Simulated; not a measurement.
# BRh3Dy, a composed functional +U: a self-consistent calculation at fixed positions

Program: an electronic-structure code (development build), plane waves with its own PAW datasets. The cell is strained, with displaced atoms. It was generated, and needn't be a real material.

## Input

Lengths are in Å, energies in eV and positions fractional. Keys for the starting density, mixing and convergence are left out.

```yaml
crystal:
  lattice:
    - [4.115221, 0.036991, 0.008888]
    - [0.036991, 4.152976, 0.054462]
    - [0.008888, 0.054462, 4.069212]
  atoms:
    - { symbol: B, position: [0.522133, 0.537991, 0.515309] }
    - { symbol: Rh, position: [0.018151, 0.530962, 0.50185] }
    - { symbol: Rh, position: [0.55831, 0.959955, 0.491411] }
    - { symbol: Rh, position: [0.493211, 0.492305, 0.077586] }
    - { symbol: Dy, position: [0.03661, 0.022859, 0.9761] }
kpoints:
  mp_grid: { grid: [5, 4, 5], shift: [0.0, 0.0, 0.5] }
magnetization:
  spin_polarized: false
scf:
  occupations: { method: fermi_dirac }
hamiltonian:
  pseudopotentials: { kind: paw }
  xc: { exchange: { rpbe: 0.81, b88: 0.19 }, correlation: pbe }
  hubbard:
    projectors: atomic
    sites:
      - { species: Dy, l: f, u_eff: 4.03 }
      - { species: Rh, l: d, u_eff: 1.34 }
basis:
  ecutwfc: 420
```

## Result

- Free energy: -30007.3423 eV per cell, -6001.4685 eV per atom (its zero depends on the PAW datasets)
- Energy extrapolated to zero smearing: -30007.2374 eV per cell
- Valence electrons: 74
- k-points at the start of the run: 51
- Spin: not polarised

Electrons near each atom are the smooth valence density's integral over a sphere (radii in Å: B 1.15, Rh 1.40, Dy 1.40). The spheres may overlap, only waves up to 11 Å⁻¹ are summed, and the values aren't ionic charges.

| Atom | Electrons |
|---|---|
| B 1 | 4.24 |
| Rh 2 | 16.71 |
| Rh 3 | 16.84 |
| Rh 4 | 16.81 |
| Dy 5 | 18.10 |

Eigenvalues of the Hubbard occupation matrices (for one spin):

- Rh 2 4d: 0.84 0.88 0.91 0.93 0.96
- Rh 3 4d: 0.85 0.88 0.91 0.92 0.95
- Rh 4 4d: 0.86 0.88 0.90 0.92 0.95
- Dy 5 4f: 0.01 0.01 0.74 0.99 1.00 1.00 1.00

Long-wave Fourier components of the smooth valence density, as its integral over the cell times exp(-iG·r), in electrons:

| h k l | d, Å | Re | Im |
|---|---|---|---|
| 0 1 0 | 4.151 | -0.16 | 3.54 |
| 1 0 0 | 4.115 | 0.53 | -0.55 |
| 0 0 1 | 4.068 | -1.57 | -4.28 |
| 1 1 0 | 2.949 | 2.79 | 0.27 |
| 0 1 1 | 2.945 | 4.43 | -1.22 |
| 1 0 1 | 2.899 | 3.74 | 1.36 |
| 1 -1 0 | 2.897 | 5.12 | 4.28 |
| 1 0 -1 | 2.887 | 2.91 | -13.1 |
| 0 1 -1 | 2.868 | 4.15 | -13.0 |
| 1 1 1 | 2.413 | 34.2 | -8.49 |
| 1 -1 -1 | 2.377 | 31.8 | -3.16 |
| 1 1 -1 | 2.363 | 31.5 | -4.07 |
| 1 -1 1 | 2.342 | 32.0 | -7.29 |
| 0 2 0 | 2.076 | 28.9 | -1.38 |

This state isn't known to be the ground state.
